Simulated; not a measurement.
# H2Ca2Bi2, r2SCAN with spin-orbit coupling: a self-consistent calculation at fixed positions

Program: an electronic-structure code (development build), plane waves with its own PAW datasets. The cell is a known structure type with other elements put in, at an estimated volume. It was generated, and needn't be a real material.

## Input

Lengths are in Å, energies in eV and positions fractional. Keys for the starting density, mixing and convergence are left out.

```yaml
crystal:
  lattice:
    - [4.563197, 0.0, 0.0]
    - [-2.281598, 3.951845, 0.0]
    - [0.0, 0.0, 6.848048]
  atoms:
    - { symbol: H, position: [0.3333, 0.6667, 0.25] }
    - { symbol: H, position: [0.6666, 0.3333, 0.75] }
    - { symbol: Ca, position: [0.0, 0.0, 0.0] }
    - { symbol: Ca, position: [0.0, 0.0, 0.5] }
    - { symbol: Bi, position: [0.3333, 0.6667, 0.75] }
    - { symbol: Bi, position: [0.6666, 0.3333, 0.25] }
kpoints:
  mp_grid: { grid: [5, 5, 3], shift: [0.0, 0.0, 0.0] }
magnetization:
  noncollinear: true
  spin_orbit: true
scf:
  occupations: { method: fermi_dirac }
hamiltonian:
  pseudopotentials: { kind: paw_fr }
  xc: r2scan
total_charge: -1
basis:
  ecutwfc: 500
```

## Result

- Free energy: -28419.4527 eV per cell, -4736.5755 eV per atom (its zero depends on the PAW datasets)
- Energy extrapolated to zero smearing: -28419.4165 eV per cell
- Valence electrons: 53
- k-points at the start of the run: 18
- Spin: spinor wavefunctions, with every site's spin moment under 0.01 μB

Electrons near each atom are the smooth valence density's integral over a sphere (radii in Å: H 0.66, Ca 1.40, Bi 1.40). The spheres may overlap, only waves up to 11 Å⁻¹ are summed, and the values aren't ionic charges.

| Atom | Electrons |
|---|---|
| H 1 | 0.53 |
| H 2 | 0.53 |
| Ca 3 | 8.58 |
| Ca 4 | 8.58 |
| Bi 5 | 13.17 |
| Bi 6 | 13.17 |

Long-wave Fourier components of the smooth valence density, as its integral over the cell times exp(-iG·r), in electrons:

| h k l | d, Å | Re | Im |
|---|---|---|---|
| 0 1 0 | 3.952 | 2.55 | 0.00 |
| 1 0 0 | 3.952 | 2.55 | 0.00 |
| 1 -1 0 | 3.952 | 2.55 | 0.00 |
| 0 0 2 | 3.424 | -7.28 | 0.00 |
| 0 1 1 | 3.423 | -14.4 | 0.00 |
| 0 1 -1 | 3.423 | 14.4 | 0.00 |
| 1 0 1 | 3.423 | 14.4 | 0.00 |
| 1 0 -1 | 3.423 | -14.4 | 0.00 |
| 1 -1 1 | 3.423 | -14.4 | 0.00 |
| 1 -1 -1 | 3.423 | 14.4 | 0.00 |
| 0 1 2 | 2.588 | 16.9 | 0.00 |
| 0 1 -2 | 2.588 | 16.9 | 0.00 |
| 1 0 2 | 2.588 | 16.9 | 0.00 |
| 1 0 -2 | 2.588 | 16.9 | 0.00 |

This state isn't known to be the ground state.
